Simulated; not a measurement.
# Ta2O5, PBE with spin-orbit coupling: a self-consistent calculation at fixed positions

Program: an electronic-structure code (development build), plane waves with its own PAW datasets. The cell matches entry 2102124 of the Crystallography Open Database, at 1.000 times its volume per atom.

## Input

Lengths are in Å, energies in eV and positions fractional. Keys for the starting density, mixing and convergence are left out.

```yaml
crystal:
  lattice:
    - [2.6126, 2.34955, 0.0]
    - [2.6126, -2.34955, 0.0]
    - [1.82822, 0.0, -5.56057]
  atoms:
    - { symbol: Ta, position: [0.2172, 0.2172, 0.7304] }
    - { symbol: Ta, position: [0.7828, 0.7828, 0.2696] }
    - { symbol: O, position: [0.353, 0.025, 0.066] }
    - { symbol: O, position: [0.975, 0.647, 0.934] }
    - { symbol: O, position: [0.771, 0.409, 0.677] }
    - { symbol: O, position: [0.591, 0.229, 0.323] }
    - { symbol: O, position: [0.201, 0.799, 0.5] }
kpoints:
  mp_grid: { grid: [5, 5, 3], shift: [0.5, 0.5, 0.5] }
magnetization:
  noncollinear: true
  spin_orbit: true
scf:
  occupations: { method: fermi_dirac, width: 0.0104 }
hamiltonian:
  pseudopotentials: { kind: paw_fr }
  xc: pbe
basis:
  ecutwfc: 420
```

## Result

- Free energy: -22747.5644 eV per cell, -3249.6521 eV per atom (its zero depends on the PAW datasets)
- Energy extrapolated to zero smearing: -22747.5644 eV per cell
- Valence electrons: 56
- k-points at the start of the run: 24
- Spin: spinor wavefunctions, with every site's spin moment under 0.01 μB

Electrons near each atom are the smooth valence density's integral over a sphere (radii in Å: Ta 1.40, O 0.95). The spheres may overlap, only waves up to 11 Å⁻¹ are summed, and the values aren't ionic charges.

| Atom | Electrons |
|---|---|
| Ta 1 | 12.03 |
| Ta 2 | 12.03 |
| O 3 | 5.76 |
| O 4 | 5.76 |
| O 5 | 6.01 |
| O 6 | 6.01 |
| O 7 | 5.81 |

Long-wave Fourier components of the smooth valence density, as its integral over the cell times exp(-iG·r), in electrons:

| h k l | d, Å | Re | Im |
|---|---|---|---|
| 0 0 1 | 5.561 | -2.67 | 0.00 |
| 0 1 0 | 3.413 | 2.89 | 0.32 |
| 1 0 0 | 3.413 | 2.89 | -0.32 |
| 0 1 1 | 3.235 | 11.1 | -5.64 |
| 1 0 1 | 3.235 | 11.1 | 5.64 |
| 0 0 2 | 2.780 | -6.49 | 0.00 |
| 0 1 -1 | 2.665 | -6.42 | 7.69 |
| 1 0 -1 | 2.665 | -6.42 | -7.69 |
| 1 1 1 | 2.587 | -1.24 | 0.00 |
| 1 1 0 | 2.482 | -7.55 | 0.00 |
| 0 1 2 | 2.425 | -1.94 | 7.56 |
| 1 0 2 | 2.425 | -1.94 | -7.56 |
| 1 -1 0 | 2.350 | -2.00 | -14.3 |
| 1 1 2 | 2.229 | -3.59 | 0.00 |

This state isn't known to be the ground state.
